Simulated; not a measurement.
# AlB2Fe2, PBE: a self-consistent calculation at fixed positions

Program: an electronic-structure code (development build), plane waves with its own PAW datasets. The cell is disordered. It was generated, and needn't be a real material.

## Input

Lengths are in Å, energies in eV and positions fractional. Keys for the starting density, mixing and convergence are left out.

```yaml
crystal:
  lattice:
    - [3.729547, -0.480442, -0.198718]
    - [0.132111, 3.371905, 0.675422]
    - [-0.143691, 0.016641, 3.755034]
  atoms:
    - { symbol: Al, position: [0.903258, 0.064263, 0.110084] }
    - { symbol: B, position: [0.507439, 0.0773, 0.424502] }
    - { symbol: B, position: [0.411889, 0.14711, 0.860696] }
    - { symbol: Fe, position: [0.792369, 0.613905, 0.68235] }
    - { symbol: Fe, position: [0.302312, 0.59783, 0.190889] }
kpoints:
  mp_grid: { grid: [5, 5, 5], shift: [0.5, 0.0, 0.5] }
magnetization:
  spin_polarized: false
scf:
  occupations: { method: fermi_dirac }
  lower_state_search: "off"
hamiltonian:
  pseudopotentials: { kind: paw }
  xc: pbe
basis:
  ecutwfc: 420
```

## Result

- Free energy: -9808.1614 eV per cell, -1961.6323 eV per atom (its zero depends on the PAW datasets)
- Energy extrapolated to zero smearing: -9808.0861 eV per cell
- Valence electrons: 41
- k-points at the start of the run: 63
- Spin: not polarised

Electrons near each atom are the smooth valence density's integral over a sphere (radii in Å: Al 1.40, B 1.15, Fe 1.40). The spheres may overlap, only waves up to 11 Å⁻¹ are summed, and the values aren't ionic charges.

| Atom | Electrons |
|---|---|
| Al 1 | 3.38 |
| B 2 | 3.27 |
| B 3 | 3.14 |
| Fe 4 | 16.24 |
| Fe 5 | 16.55 |

Long-wave Fourier components of the smooth valence density, as its integral over the cell times exp(-iG·r), in electrons:

| h k l | d, Å | Re | Im |
|---|---|---|---|
| 1 0 0 | 3.738 | -3.25 | 0.00 |
| 0 0 1 | 3.673 | -0.23 | -0.41 |
| 0 1 0 | 3.361 | -16.0 | 12.7 |
| 0 1 1 | 2.757 | -0.34 | -0.26 |
| 1 0 -1 | 2.722 | 16.7 | -13.7 |
| 1 -1 0 | 2.607 | 0.60 | -0.66 |
| 1 0 1 | 2.528 | -19.3 | -2.70 |
| 1 1 0 | 2.404 | -1.70 | 1.10 |
| 1 -1 -1 | 2.360 | -19.3 | 0.11 |
| 0 1 -1 | 2.272 | 0.03 | -1.37 |
| 1 1 1 | 2.100 | 14.9 | -9.61 |
| 1 -1 1 | 1.950 | 12.0 | 11.1 |
| 1 1 -1 | 1.933 | -3.35 | 15.6 |
| 2 0 0 | 1.869 | -12.4 | 8.81 |

This state isn't known to be the ground state.
